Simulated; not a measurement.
# AuGd2Si4Co6B, r2SCAN: a self-consistent calculation at fixed positions

Program: an electronic-structure code (development build), plane waves with its own PAW datasets. The cell is a crystal's, with a point defect. It was generated, and needn't be a real material.

## Input

Lengths are in Å, energies in eV and positions fractional. Keys for the starting density, mixing and convergence are left out.

```yaml
crystal:
  lattice:
    - [4.06392, 0.0247, -0.078287]
    - [-2.010569, 3.39186, 0.028789]
    - [-2.341067, 1.074091, 16.774048]
  atoms:
    - { symbol: Au, position: [0.009595, 0.017703, 0.000647] }
    - { symbol: Gd, position: [0.43751, 0.556402, 0.300517] }
    - { symbol: Gd, position: [0.55423, 0.427623, 0.698465] }
    - { symbol: Si, position: [0.144292, 0.875267, 0.403909] }
    - { symbol: Si, position: [0.875761, 0.133672, 0.592942] }
    - { symbol: Si, position: [0.727976, 0.262665, 0.2013] }
    - { symbol: Si, position: [0.270005, 0.741377, 0.797741] }
    - { symbol: Co, position: [0.797699, 0.188536, 0.44653] }
    - { symbol: Co, position: [0.180333, 0.803612, 0.559346] }
    - { symbol: Co, position: [0.683077, 0.303234, 0.051099] }
    - { symbol: Co, position: [0.321953, 0.679387, 0.950046] }
    - { symbol: Co, position: [0.061269, 0.952901, 0.153904] }
    - { symbol: Co, position: [0.954197, 0.064582, 0.846647] }
    - { symbol: B, position: [0.31237, 0.613749, 0.106157] }
kpoints:
  mp_grid: { grid: [5, 5, 1], shift: [0.0, 0.5, 0.5] }
magnetization:
  spin_polarized: false
scf:
  occupations: { method: fermi_dirac, width: 0.1019 }
  lower_state_search: standard
hamiltonian:
  pseudopotentials: { kind: paw }
  xc: r2scan
basis:
  ecutwfc: 500
```

## Result

- Free energy: -65338.8033 eV per cell, -4667.0574 eV per atom (its zero depends on the PAW datasets)
- Energy extrapolated to zero smearing: -65338.4553 eV per cell
- Valence electrons: 176
- k-points at the start of the run: 13
- Spin: not polarised

Electrons near each atom are the smooth valence density's integral over a sphere (radii in Å: Au 1.40, Gd 1.40, Si 1.40, Co 1.39, B 1.15). The spheres may overlap, only waves up to 11 Å⁻¹ are summed, and the values aren't ionic charges.

| Atom | Electrons |
|---|---|
| Au 1 | 18.32 |
| Gd 2 | 15.91 |
| Gd 3 | 15.90 |
| Si 4 | 3.45 |
| Si 5 | 3.52 |
| Si 6 | 3.46 |
| Si 7 | 3.44 |
| Co 8 | 16.60 |
| Co 9 | 16.62 |
| Co 10 | 16.80 |
| Co 11 | 16.62 |
| Co 12 | 16.79 |
| Co 13 | 16.51 |
| B 14 | 2.34 |

Long-wave Fourier components of the smooth valence density, as its integral over the cell times exp(-iG·r), in electrons:

| h k l | d, Å | Re | Im |
|---|---|---|---|
| 0 0 1 | 16.729 | 25.3 | -1.53 |
| 0 0 2 | 8.364 | 28.3 | -3.93 |
| 0 0 3 | 5.576 | 9.59 | -1.25 |
| 0 0 4 | 4.182 | 10.1 | -1.42 |
| 1 0 -1 | 3.490 | 10.6 | -4.22 |
| 1 0 0 | 3.490 | 16.0 | -3.34 |
| 1 -1 -1 | 3.468 | 19.9 | 3.80 |
| 1 -1 0 | 3.423 | 8.59 | 2.13 |
| 0 1 0 | 3.397 | 16.6 | -3.31 |
| 0 1 1 | 3.371 | 11.4 | -1.44 |
| 1 -1 -2 | 3.370 | 9.70 | 0.91 |
| 1 0 -2 | 3.348 | 23.0 | 1.64 |
| 1 0 1 | 3.346 | 13.8 | -1.73 |
| 0 0 5 | 3.346 | 2.00 | -0.67 |

This state isn't known to be the ground state.
